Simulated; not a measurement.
# CuO4H4, PBE: a self-consistent calculation at fixed positions

Program: an electronic-structure code (development build), plane waves with its own PAW datasets. The cell is a crystal's, with a point defect. It was generated, and needn't be a real material.

## Input

Lengths are in Å, energies in eV and positions fractional. Keys for the starting density, mixing and convergence are left out.

```yaml
crystal:
  lattice:
    - [2.930188, 0.02162, -0.004012]
    - [1.426239, -5.308918, 0.063064]
    - [0.007157, 0.064578, -5.264176]
  atoms:
    - { symbol: Cu, position: [0.147331, 0.634931, 0.735901] }
    - { symbol: O, position: [0.558054, 0.883215, 0.750351] }
    - { symbol: O, position: [0.411881, 0.104013, 0.249501] }
    - { symbol: O, position: [0.786367, 0.405935, 0.795513] }
    - { symbol: O, position: [0.194348, 0.595469, 0.300654] }
    - { symbol: H, position: [0.48744, 0.0003, 0.593227] }
    - { symbol: H, position: [0.531844, 0.012071, 0.081109] }
    - { symbol: H, position: [0.939555, 0.185046, 0.792239] }
    - { symbol: H, position: [0.086713, 0.806318, 0.300166] }
kpoints:
  mp_grid: { grid: [6, 4, 4], shift: [0.0, 0.0, 0.5] }
magnetization:
  spin_polarized: false
scf:
  occupations: { method: fermi_dirac }
  lower_state_search: "off"
hamiltonian:
  pseudopotentials: { kind: paw }
  xc: pbe
basis:
  ecutwfc: 420
```

## Result

- Free energy: -8950.7213 eV per cell, -994.5246 eV per atom (its zero depends on the PAW datasets)
- Energy extrapolated to zero smearing: -8950.5839 eV per cell
- Valence electrons: 47
- k-points at the start of the run: 48
- Spin: not polarised

Electrons near each atom are the smooth valence density's integral over a sphere (radii in Å: Cu 1.40, O 0.95, H 0.66). The spheres may overlap, only waves up to 11 Å⁻¹ are summed, and the values aren't ionic charges.

| Atom | Electrons |
|---|---|
| Cu 1 | 18.93 |
| O 2 | 5.75 |
| O 3 | 5.53 |
| O 4 | 5.61 |
| O 5 | 5.42 |
| H 6 | 0.85 |
| H 7 | 0.92 |
| H 8 | 0.64 |
| H 9 | 0.75 |

Long-wave Fourier components of the smooth valence density, as its integral over the cell times exp(-iG·r), in electrons:

| h k l | d, Å | Re | Im |
|---|---|---|---|
| 0 1 0 | 5.318 | -9.94 | 13.1 |
| 0 0 1 | 5.263 | -1.65 | 16.9 |
| 0 1 -1 | 3.787 | 12.8 | 7.47 |
| 0 1 1 | 3.696 | -10.6 | -13.6 |
| 1 0 0 | 2.835 | 3.11 | -11.7 |
| 1 1 0 | 2.814 | -3.06 | 12.7 |
| 0 2 0 | 2.659 | 3.00 | -13.3 |
| 0 0 2 | 2.631 | -28.1 | 1.79 |
| 1 0 1 | 2.506 | -1.08 | 10.4 |
| 1 0 -1 | 2.487 | -0.80 | -3.83 |
| 1 1 -1 | 2.486 | 3.36 | -6.47 |
| 1 1 1 | 2.478 | -3.82 | -0.17 |
| 0 2 -1 | 2.397 | 0.79 | 4.93 |
| 0 1 -2 | 2.382 | 6.20 | -7.25 |

This state isn't known to be the ground state.
